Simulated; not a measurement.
# O2Ca5CuS, r2SCAN +U: a self-consistent calculation at fixed positions

Program: an electronic-structure code (development build), plane waves with its own PAW datasets. The cell is a slab in vacuum. It was generated, and needn't be a real material.

## Input

Lengths are in Å, energies in eV and positions fractional. Keys for the starting density, mixing and convergence are left out.

```yaml
crystal:
  lattice:
    - [4.697312, 0.0, 0.0]
    - [-0.1239, 4.690983, 0.0]
    - [0.0, 0.0, 23.75659634]
  atoms:
    - { symbol: O, position: [0.978096, 0.98008, 0.62767472], spin: 0.0 }
    - { symbol: O, position: [0.994082, 0.00042, 0.46042095], spin: 0.0 }
    - { symbol: Ca, position: [0.483558, 0.985202, 0.64220464], spin: 0.0 }
    - { symbol: Ca, position: [0.978609, 0.505564, 0.63830454], spin: 0.0 }
    - { symbol: Ca, position: [0.487954, 0.006812, 0.44962253], spin: 0.0 }
    - { symbol: Ca, position: [0.986579, 0.488322, 0.44945661], spin: 0.0 }
    - { symbol: Cu, position: [0.97224, 0.998302, 0.54357192], spin: 1.0 }
    - { symbol: Ca, position: [0.984255, 0.996092, 0.3586232], spin: 0.0 }
    - { symbol: S, position: [0.49806, 0.511878, 0.35779536], spin: 0.0 }
kpoints:
  mp_grid: { grid: [4, 4, 1], shift: [0.5, 0.0, 0.0] }
magnetization:
  spin_polarized: true
scf:
  occupations: { method: fermi_dirac }
hamiltonian:
  pseudopotentials: { kind: paw }
  xc: r2scan
  hubbard:
    projectors: all-electron-ortho-atomic
    sites: [{ species: Cu, l: d, u: 6.69, j: 0.86 }]
efield:
  axis: 3
  dipole_correction: true
  amplitude: -0.225
basis:
  ecutwfc: 500
```

## Result

- Free energy: -17787.3855 eV per cell, -1976.3762 eV per atom (its zero depends on the PAW datasets)
- Energy extrapolated to zero smearing: -17787.3169 eV per cell
- Valence electrons: 87
- k-points at the start of the run: 8
- Spin: collinear
- Total spin moment of the cell: about 0.1 μB

Electrons near each atom are the smooth valence density's integral over a sphere (radii in Å: O 0.95, Ca 1.40, Cu 1.40, S 1.32). The spheres may overlap, only waves up to 11 Å⁻¹ are summed, and the values aren't ionic charges. The spin moments are the program's own, from other spheres that don't overlap.

| Atom | Electrons | Spin moment, μB |
|---|---|---|
| O 1 | 5.68 | 0.04 |
| O 2 | 5.71 | 0.02 |
| Ca 3 | 8.43 | 0.02 |
| Ca 4 | 8.46 | 0.01 |
| Ca 5 | 8.52 | -0.02 |
| Ca 6 | 8.54 | -0.05 |
| Cu 7 | 18.58 | 0.04 |
| Ca 8 | 8.41 | -0.05 |
| S 9 | 5.17 | -0.02 |

Eigenvalues of the Hubbard occupation matrices (spin up; spin down):

- Cu 7 3d: 0.95 0.99 1.00 1.00 1.00; 0.93 1.00 1.00 1.00 1.00

Long-wave Fourier components of the smooth valence density, as its integral over the cell times exp(-iG·r), in electrons:

| h k l | d, Å | Re | Im |
|---|---|---|---|
| 0 0 1 | 23.757 | -69.4 | 4.81 |
| 0 0 2 | 11.878 | 29.5 | -5.35 |
| 0 0 3 | 7.919 | 5.57 | 0.83 |
| 0 0 4 | 5.939 | -16.9 | 5.83 |
| 0 0 5 | 4.751 | 6.23 | -10.4 |
| 1 0 0 | 4.696 | 29.9 | 4.84 |
| 0 1 0 | 4.691 | 30.2 | 1.44 |
| 1 0 1 | 4.607 | -27.6 | 0.41 |
| 1 0 -1 | 4.607 | -25.8 | -8.75 |
| 0 1 1 | 4.602 | -27.8 | 4.15 |
| 0 1 -1 | 4.602 | -25.5 | -5.60 |
| 1 0 2 | 4.367 | 20.0 | -5.80 |
| 1 0 -2 | 4.367 | 16.7 | 10.9 |
| 0 1 2 | 4.363 | 19.6 | -9.21 |

This state isn't known to be the ground state.
